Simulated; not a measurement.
# Ag2Y2, r2SCAN: a self-consistent calculation at fixed positions

Program: an electronic-structure code (development build), plane waves with its own PAW datasets. The cell is strained, with displaced atoms. It was generated, and needn't be a real material.

## Input

Lengths are in Å, energies in eV and positions fractional. Keys for the starting density, mixing and convergence are left out.

```yaml
crystal:
  lattice:
    - [7.145238, 0.120857, 0.111198]
    - [0.060428, 3.505472, -0.092734]
    - [0.055599, -0.092734, 3.493719]
  atoms:
    - { symbol: Ag, position: [0.987168, 0.954741, 0.039536] }
    - { symbol: Ag, position: [0.47481, 0.984677, 0.978222] }
    - { symbol: "Y", position: [0.242831, 0.51202, 0.483815] }
    - { symbol: "Y", position: [0.724046, 0.531279, 0.383368] }
kpoints:
  mp_grid: { grid: [3, 5, 5], shift: [0.5, 0.0, 0.0] }
magnetization:
  spin_polarized: false
scf:
  occupations: { method: fermi_dirac }
  lower_state_search: "off"
hamiltonian:
  pseudopotentials: { kind: paw }
  xc: r2scan
basis:
  ecutwfc: 500
```

## Result

- Free energy: -22928.0292 eV per cell, -5732.0073 eV per atom (its zero depends on the PAW datasets)
- Energy extrapolated to zero smearing: -22927.9998 eV per cell
- Valence electrons: 60
- k-points at the start of the run: 38
- Spin: not polarised

Electrons near each atom are the smooth valence density's integral over a sphere (radii in Å: Ag 1.40, Y 1.40). The spheres may overlap, only waves up to 11 Å⁻¹ are summed, and the values aren't ionic charges.

| Atom | Electrons |
|---|---|
| Ag 1 | 18.26 |
| Ag 2 | 18.31 |
| Y 3 | 8.91 |
| Y 4 | 8.92 |

Long-wave Fourier components of the smooth valence density, as the integral over the cell of the density times exp(-iG·r), in electrons:

| h k l | d, Å | Re | Im |
|---|---|---|---|
| 1 0 0 | 7.139 | -0.93 | -1.47 |
| 2 0 0 | 3.570 | 15.3 | 4.13 |
| 0 1 0 | 3.500 | 15.3 | 6.97 |
| 0 0 1 | 3.489 | 16.8 | -6.28 |
| 1 1 0 | 3.188 | -0.47 | 1.42 |
| 1 0 1 | 3.176 | 3.87 | -4.02 |
| 1 -1 0 | 3.100 | 1.00 | -3.10 |
| 1 0 -1 | 3.095 | -3.28 | 4.76 |
| 2 1 0 | 2.545 | 28.3 | 9.74 |
| 0 1 -1 | 2.540 | 27.0 | 1.01 |
| 2 0 1 | 2.537 | 26.9 | 8.30 |
| 2 -1 0 | 2.456 | 28.3 | 3.69 |
| 2 0 -1 | 2.455 | 27.8 | 4.48 |
| 0 1 1 | 2.407 | 27.7 | 4.88 |

This state isn't known to be the ground state.
